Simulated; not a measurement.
# BaBe2CoO5, PBE: a self-consistent calculation at fixed positions

Program: an electronic-structure code (development build), plane waves with its own PAW datasets. The cell is a known structure type with other elements put in, then strained and with its atoms displaced. It was generated, and needn't be a real material.

## Input

Lengths are in Å, energies in eV and positions fractional. Keys for the starting density, mixing and convergence are left out.

```yaml
crystal:
  lattice:
    - [0.103067, 5.256025, -0.00312]
    - [3.320072, 0.066699, -0.016712]
    - [1.737128, 2.66445, -5.281269]
  atoms:
    - { symbol: Ba, position: [0.001166, 0.996083, 0.000744] }
    - { symbol: Be, position: [0.693493, 0.206365, 0.585104] }
    - { symbol: Be, position: [0.288162, 0.780207, 0.416796] }
    - { symbol: Co, position: [0.499764, 0.500464, 0.994963] }
    - { symbol: O, position: [0.496697, 0.991954, 0.010603] }
    - { symbol: O, position: [0.108494, 0.340584, 0.300906] }
    - { symbol: O, position: [0.592893, 0.33889, 0.310004] }
    - { symbol: O, position: [0.898294, 0.656932, 0.700469] }
    - { symbol: O, position: [0.398111, 0.637687, 0.708708] }
kpoints:
  mp_grid: { grid: [4, 6, 4], shift: [0.5, 0.5, 0.5] }
magnetization:
  spin_polarized: false
scf:
  occupations: { method: fermi_dirac }
  lower_state_search: "off"
hamiltonian:
  pseudopotentials: { kind: paw }
  xc: pbe
total_charge: 1
basis:
  ecutwfc: 420
```

## Result

- Free energy: -14106.6989 eV per cell, -1567.4110 eV per atom (its zero depends on the PAW datasets)
- Energy extrapolated to zero smearing: -14106.5991 eV per cell
- Valence electrons: 60
- k-points at the start of the run: 48
- Spin: not polarised

Electrons near each atom are the smooth valence density's integral over a sphere (radii in Å: Ba 1.40, Be 1.31, Co 1.39, O 0.95). The spheres may overlap, only waves up to 11 Å⁻¹ are summed, and the values aren't ionic charges.

| Atom | Electrons |
|---|---|
| Ba 1 | 7.51 |
| Be 2 | 1.52 |
| Be 3 | 1.51 |
| Co 4 | 18.50 |
| O 5 | 5.88 |
| O 6 | 5.51 |
| O 7 | 5.52 |
| O 8 | 5.52 |
| O 9 | 5.54 |

Long-wave Fourier components of the smooth valence density, as its integral over the cell times exp(-iG·r), in electrons:

| h k l | d, Å | Re | Im |
|---|---|---|---|
| 0 0 1 | 5.271 | 18.4 | 0.30 |
| 1 0 1 | 4.703 | -14.3 | -0.37 |
| 1 0 0 | 4.700 | -14.5 | -0.63 |
| 0 1 1 | 3.174 | -15.2 | -0.46 |
| 0 1 0 | 3.156 | -14.5 | -0.06 |
| 1 0 2 | 2.922 | -12.3 | -0.51 |
| 1 0 -1 | 2.920 | -12.2 | -0.28 |
| 1 1 1 | 2.857 | 10.3 | 0.31 |
| 1 -1 0 | 2.756 | 10.9 | 0.03 |
| 0 0 2 | 2.636 | 5.37 | 1.01 |
| 2 0 1 | 2.626 | 2.32 | 0.73 |
| 1 1 2 | 2.521 | 9.97 | 0.97 |
| 1 1 0 | 2.502 | 9.88 | 0.63 |
| 1 -1 -1 | 2.450 | 9.39 | -0.21 |

This state isn't known to be the ground state.
